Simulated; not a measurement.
# Cs3Se2O8H, PBE: a self-consistent calculation at fixed positions

Program: an electronic-structure code (development build), plane waves with its own PAW datasets. The cell is a slab in vacuum. It was generated, and needn't be a real material.

## Input

Lengths are in Å, energies in eV and positions fractional. Keys for the starting density, mixing and convergence are left out.

```yaml
crystal:
  lattice:
    - [10.732399, 0.0, 0.0]
    - [-0.10347, -6.296297, 0.0]
    - [0.0, 0.0, 20.86542017]
  atoms:
    - { symbol: Cs, position: [0.699263, 0.429342, 0.57171997] }
    - { symbol: Cs, position: [0.363998, 0.429015, 0.42317877] }
    - { symbol: Cs, position: [0.375636, 0.940245, 0.53728435] }
    - { symbol: Se, position: [0.692819, 0.966182, 0.45018259] }
    - { symbol: Se, position: [0.054905, 0.413345, 0.51009526] }
    - { symbol: O, position: [0.999842, 0.418251, 0.57682123] }
    - { symbol: O, position: [0.60011, 0.16146, 0.45895866] }
    - { symbol: O, position: [0.406024, 0.435431, 0.56533364] }
    - { symbol: O, position: [0.143112, 0.220617, 0.50038796] }
    - { symbol: O, position: [0.820904, 0.006908, 0.49601873] }
    - { symbol: O, position: [0.919275, 0.359662, 0.4632645] }
    - { symbol: O, position: [0.620245, 0.735237, 0.46920158] }
    - { symbol: O, position: [0.116469, 0.635519, 0.4878542] }
    - { symbol: H, position: [0.868343, 0.183058, 0.48080967] }
kpoints:
  mp_grid: { grid: [2, 3, 1], shift: [0.5, 0.5, 0.0] }
magnetization:
  spin_polarized: false
scf:
  occupations: { method: fermi_dirac }
hamiltonian:
  pseudopotentials: { kind: paw }
  xc: pbe
basis:
  ecutwfc: 420
efield:
  axis: 3
  dipole_correction: true
```

## Result

- Free energy: -32496.9692 eV per cell, -2321.2121 eV per atom (its zero depends on the PAW datasets)
- Energy extrapolated to zero smearing: -32496.7416 eV per cell
- Valence electrons: 108
- k-points at the start of the run: 3
- Spin: not polarised

Electrons near each atom are the smooth valence density's integral over a sphere (radii in Å: Cs 1.40, Se 1.40, O 0.95, H 0.66). The spheres may overlap, only waves up to 11 Å⁻¹ are summed, and the values aren't ionic charges.

| Atom | Electrons |
|---|---|
| Cs 1 | 6.68 |
| Cs 2 | 6.68 |
| Cs 3 | 6.68 |
| Se 4 | 17.25 |
| Se 5 | 19.03 |
| O 6 | 5.95 |
| O 7 | 5.80 |
| O 8 | 5.28 |
| O 9 | 5.87 |
| O 10 | 5.76 |
| O 11 | 5.69 |
| O 12 | 5.68 |
| O 13 | 5.79 |
| H 14 | 0.71 |

Long-wave Fourier components of the smooth valence density, as its integral over the cell times exp(-iG·r), in electrons:

| h k l | d, Å | Re | Im |
|---|---|---|---|
| 0 0 1 | 20.865 | -102 | -1.63 |
| 1 0 0 | 10.731 | 4.19 | 9.60 |
| 0 0 2 | 10.433 | 86.4 | 3.63 |
| 1 0 1 | 9.543 | -1.49 | -5.25 |
| 1 0 -1 | 9.543 | -9.07 | -12.7 |
| 1 0 2 | 7.480 | 0.20 | 0.67 |
| 1 0 -2 | 7.480 | 16.2 | 13.7 |
| 0 0 3 | 6.955 | -64.7 | -6.21 |
| 0 1 0 | 6.296 | -12.5 | -18.6 |
| 0 1 1 | 6.028 | 12.9 | 9.70 |
| 0 1 -1 | 6.028 | 8.67 | 24.9 |
| 1 0 3 | 5.837 | 0.57 | 3.36 |
| 1 0 -3 | 5.837 | -24.7 | -12.3 |
| 1 -1 0 | 5.470 | -15.4 | 33.1 |

This state isn't known to be the ground state.
